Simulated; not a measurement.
# Ir3Bi4Sm2, PBEsol: a self-consistent calculation at fixed positions

Program: an electronic-structure code (development build), plane waves with its own PAW datasets. The cell is a crystal's, with a point defect. It was generated, and needn't be a real material.

## Input

Lengths are in Å, energies in eV and positions fractional. Keys for the starting density, mixing and convergence are left out.

```yaml
crystal:
  lattice:
    - [-2.085574, 2.304028, 5.420693]
    - [4.549113, -0.050532, 0.17382]
    - [-0.101064, 9.23413, -0.048306]
  atoms:
    - { symbol: Ir, position: [0.469369, 0.287901, 0.644745] }
    - { symbol: Ir, position: [0.457482, 0.253284, 0.153296] }
    - { symbol: Ir, position: [0.473009, 0.732171, 0.393402] }
    - { symbol: Bi, position: [0.743337, 0.331383, 0.31091] }
    - { symbol: Bi, position: [0.774577, 0.333629, 0.790636] }
    - { symbol: Bi, position: [0.249365, 0.584829, 0.191937] }
    - { symbol: Bi, position: [0.262187, 0.625933, 0.699315] }
    - { symbol: Sm, position: [0.952684, 0.985043, 0.997539] }
    - { symbol: Sm, position: [0.004123, 0.981762, 0.509592] }
kpoints:
  mp_grid: { grid: [3, 4, 2], shift: [0.5, 0.5, 0.0] }
magnetization:
  spin_polarized: false
scf:
  occupations: { method: fermi_dirac }
  lower_state_search: "off"
hamiltonian:
  pseudopotentials: { kind: paw }
  xc: pbesol
basis:
  ecutwfc: 420
```

## Result

- Free energy: -100642.7738 eV per cell, -11182.5304 eV per atom (its zero depends on the PAW datasets)
- Energy extrapolated to zero smearing: -100641.8665 eV per cell
- Valence electrons: 143
- k-points at the start of the run: 12
- Spin: not polarised

Electrons near each atom are the smooth valence density's integral over a sphere (radii in Å: Ir 1.40, Bi 1.40, Sm 1.40). The spheres may overlap, only waves up to 11 Å⁻¹ are summed, and the values aren't ionic charges.

| Atom | Electrons |
|---|---|
| Ir 1 | 16.23 |
| Ir 2 | 16.24 |
| Ir 3 | 15.98 |
| Bi 4 | 13.10 |
| Bi 5 | 13.03 |
| Bi 6 | 13.38 |
| Bi 7 | 13.40 |
| Sm 8 | 13.62 |
| Sm 9 | 13.63 |

Long-wave Fourier components of the smooth valence density, as its integral over the cell times exp(-iG·r), in electrons:

| h k l | d, Å | Re | Im |
|---|---|---|---|
| 0 0 1 | 8.543 | -14.2 | -8.45 |
| 1 0 1 | 5.721 | 9.63 | 15.1 |
| 1 0 0 | 5.507 | -16.8 | -5.69 |
| 0 1 0 | 4.314 | -9.40 | -16.0 |
| 0 0 2 | 4.272 | -15.6 | -13.9 |
| 1 0 2 | 4.243 | -3.33 | 15.4 |
| 1 -1 0 | 4.087 | -0.42 | -2.93 |
| 0 1 1 | 4.018 | 7.70 | -8.40 |
| 1 0 -1 | 3.991 | 12.9 | -6.71 |
| 1 -1 1 | 3.986 | 6.73 | -4.28 |
| 0 1 -1 | 3.703 | -2.65 | -9.16 |
| 1 -1 -1 | 3.446 | -5.46 | -3.73 |
| 1 -1 2 | 3.271 | 19.5 | -7.12 |
| 0 1 2 | 3.202 | 20.3 | 18.4 |

This state isn't known to be the ground state.
